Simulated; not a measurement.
# O2Br3Ba7, PBE: a self-consistent calculation at fixed positions

Program: an electronic-structure code (development build), plane waves with its own PAW datasets. The cell is a known structure type with other elements put in, then strained and with its atoms displaced. It was generated, and needn't be a real material.

## Input

Lengths are in Å, energies in eV and positions fractional. Keys for the starting density, mixing and convergence are left out.

```yaml
crystal:
  lattice:
    - [0.035497, 5.311225, 0.067532]
    - [5.084173, 0.035497, 0.00214]
    - [2.554105, 2.492524, -13.456043]
  atoms:
    - { symbol: O, position: [0.129072, 0.092067, 0.810551] }
    - { symbol: O, position: [0.897973, 0.91346, 0.1972] }
    - { symbol: Br, position: [0.299862, 0.323984, 0.382868] }
    - { symbol: Br, position: [0.725145, 0.702711, 0.631105] }
    - { symbol: Ba, position: [0.591271, 0.048921, 0.820438] }
    - { symbol: Ba, position: [0.077328, 0.596305, 0.818615] }
    - { symbol: Ba, position: [0.359006, 0.925824, 0.181046] }
    - { symbol: Ba, position: [0.91947, 0.411627, 0.188072] }
    - { symbol: Ba, position: [0.988297, 0.990449, 0.999924] }
    - { symbol: Br, position: [0.514975, 0.543993, 0.003553] }
    - { symbol: Ba, position: [0.168001, 0.200759, 0.631889] }
    - { symbol: Ba, position: [0.818146, 0.821394, 0.368762] }
kpoints:
  mp_grid: { grid: [4, 4, 2], shift: [0.5, 0.5, 0.5] }
magnetization:
  spin_polarized: false
scf:
  occupations: { method: fermi_dirac }
  lower_state_search: "off"
hamiltonian:
  pseudopotentials: { kind: paw }
  xc: pbe
basis:
  ecutwfc: 420
```

## Result

- Free energy: -51140.4367 eV per cell, -4261.7031 eV per atom (its zero depends on the PAW datasets)
- Energy extrapolated to zero smearing: -51140.2225 eV per cell
- Valence electrons: 103
- k-points at the start of the run: 16
- Spin: not polarised

Electrons near each atom are the smooth valence density's integral over a sphere (radii in Å: O 0.95, Br 1.40, Ba 1.40). The spheres may overlap, only waves up to 11 Å⁻¹ are summed, and the values aren't ionic charges.

| Atom | Electrons |
|---|---|
| O 1 | 5.69 |
| O 2 | 5.71 |
| Br 3 | 6.05 |
| Br 4 | 6.06 |
| Ba 5 | 7.54 |
| Ba 6 | 7.55 |
| Ba 7 | 7.55 |
| Ba 8 | 7.56 |
| Ba 9 | 7.56 |
| Br 10 | 6.07 |
| Ba 11 | 7.46 |
| Ba 12 | 7.49 |

Long-wave Fourier components of the smooth valence density, as its integral over the cell times exp(-iG·r), in electrons:

| h k l | d, Å | Re | Im |
|---|---|---|---|
| 0 0 1 | 13.488 | 13.5 | 0.00 |
| 0 0 2 | 6.744 | -16.8 | 0.71 |
| 1 0 0 | 5.236 | 15.5 | -0.70 |
| 1 0 1 | 5.184 | 8.94 | -1.09 |
| 0 1 0 | 4.996 | 13.1 | 2.87 |
| 0 1 1 | 4.995 | 10.7 | 2.90 |
| 1 0 -1 | 4.625 | -3.59 | 0.74 |
| 1 0 2 | 4.521 | -5.46 | -0.67 |
| 0 0 3 | 4.496 | -5.66 | 0.31 |
| 0 1 -1 | 4.427 | -0.45 | 1.93 |
| 0 1 2 | 4.424 | -5.81 | 0.99 |
| 1 0 -2 | 3.835 | -8.72 | 2.40 |
| 1 0 3 | 3.736 | -8.06 | 6.04 |
| 0 1 -2 | 3.701 | -7.19 | -0.33 |

This state isn't known to be the ground state.
